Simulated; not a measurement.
# UK2F6, PBEsol +U: a self-consistent calculation at fixed positions

Program: an electronic-structure code (development build), plane waves with its own PAW datasets. The cell is a known structure type with other elements put in, at an estimated volume. It was generated, and needn't be a real material.

## Input

Lengths are in Å, energies in eV and positions fractional. Keys for the starting density, mixing and convergence are left out.

```yaml
crystal:
  lattice:
    - [0.0, 4.30740377, 4.30740377]
    - [4.30740377, 0.0, 4.30740377]
    - [4.30740377, 4.30740377, 0.0]
  symmetry: { detect: false, time_reversal: true }
  atoms:
    - { symbol: U, position: [0.0, 0.0, 0.0], spin: 2.0 }
    - { symbol: K, position: [0.25, 0.25, 0.25] }
    - { symbol: K, position: [0.75, 0.75, 0.75] }
    - { symbol: F, position: [0.737915499, 0.262084501, 0.262084501] }
    - { symbol: F, position: [0.262084501, 0.737915499, 0.737915499] }
    - { symbol: F, position: [0.262084501, 0.737915499, 0.262084501] }
    - { symbol: F, position: [0.737915499, 0.262084501, 0.737915499] }
    - { symbol: F, position: [0.262084501, 0.262084501, 0.737915499] }
    - { symbol: F, position: [0.737915499, 0.737915499, 0.262084501] }
kpoints:
  mp_grid: { grid: [4, 4, 4], shift: [0.0, 0.0, 0.0] }
magnetization:
  spin_polarized: true
scf:
  occupations: { method: fermi_dirac }
hamiltonian:
  pseudopotentials: { kind: paw }
  xc: pbesol
  hubbard:
    projectors: all-electron-ortho-atomic
    sites: [{ species: U, l: f, u_eff: 3.85 }]
basis:
  ecutwfc: 420
```

## Result

- Free energy: -21749.8380 eV per cell, -2416.6487 eV per atom (its zero depends on the PAW datasets)
- Energy extrapolated to zero smearing: -21749.8380 eV per cell
- Valence electrons: 74
- k-points at the start of the run: 36
- Spin: collinear
- Total spin moment of the cell: about 2.0 μB

Electrons near each atom are the smooth valence density's integral over a sphere (radii in Å: U 1.40, K 1.40, F 0.96). The spheres may overlap, only waves up to 11 Å⁻¹ are summed, and the values aren't ionic charges. The spin moments are the program's own, from other spheres that don't overlap.

| Atom | Electrons | Spin moment, μB |
|---|---|---|
| U 1 | 10.87 | 1.69 |
| K 2 | 7.80 | 0.00 |
| K 3 | 7.80 | 0.00 |
| F 4 | 6.66 | -0.01 |
| F 5 | 6.66 | -0.01 |
| F 6 | 6.66 | -0.02 |
| F 7 | 6.66 | -0.02 |
| F 8 | 6.66 | -0.01 |
| F 9 | 6.66 | -0.01 |

Eigenvalues of the Hubbard occupation matrices (spin up; spin down):

- U 1 5f: 0.03 0.03 0.08 0.09 0.10 1.00 1.00; 0.00 0.03 0.03 0.03 0.07 0.07 0.07

Long-wave Fourier components of the smooth valence density, as the integral over the cell of the density times exp(-iG·r), in electrons:

| h k l | d, Å | Re | Im |
|---|---|---|---|
| 0 0 1 | 4.974 | 6.33 | 0.00 |
| 0 1 0 | 4.974 | 6.31 | 0.00 |
| 1 0 0 | 4.974 | 6.31 | 0.00 |
| 1 1 1 | 4.974 | 6.33 | 0.00 |
| 0 1 1 | 4.307 | 8.32 | 0.00 |
| 1 0 1 | 4.307 | 8.33 | 0.00 |
| 1 1 0 | 4.307 | 8.32 | 0.00 |
| 0 1 -1 | 3.046 | 5.01 | 0.00 |
| 1 0 -1 | 3.046 | 4.99 | 0.00 |
| 1 1 2 | 3.046 | 5.05 | 0.00 |
| 1 2 1 | 3.046 | 4.99 | 0.00 |
| 1 -1 0 | 3.046 | 4.99 | 0.00 |
| 2 1 1 | 3.046 | 5.01 | 0.00 |
| 0 1 2 | 2.598 | 5.02 | 0.00 |

This state isn't known to be the ground state. An open f shell has many self-consistent states, and a run often ends in a higher one.
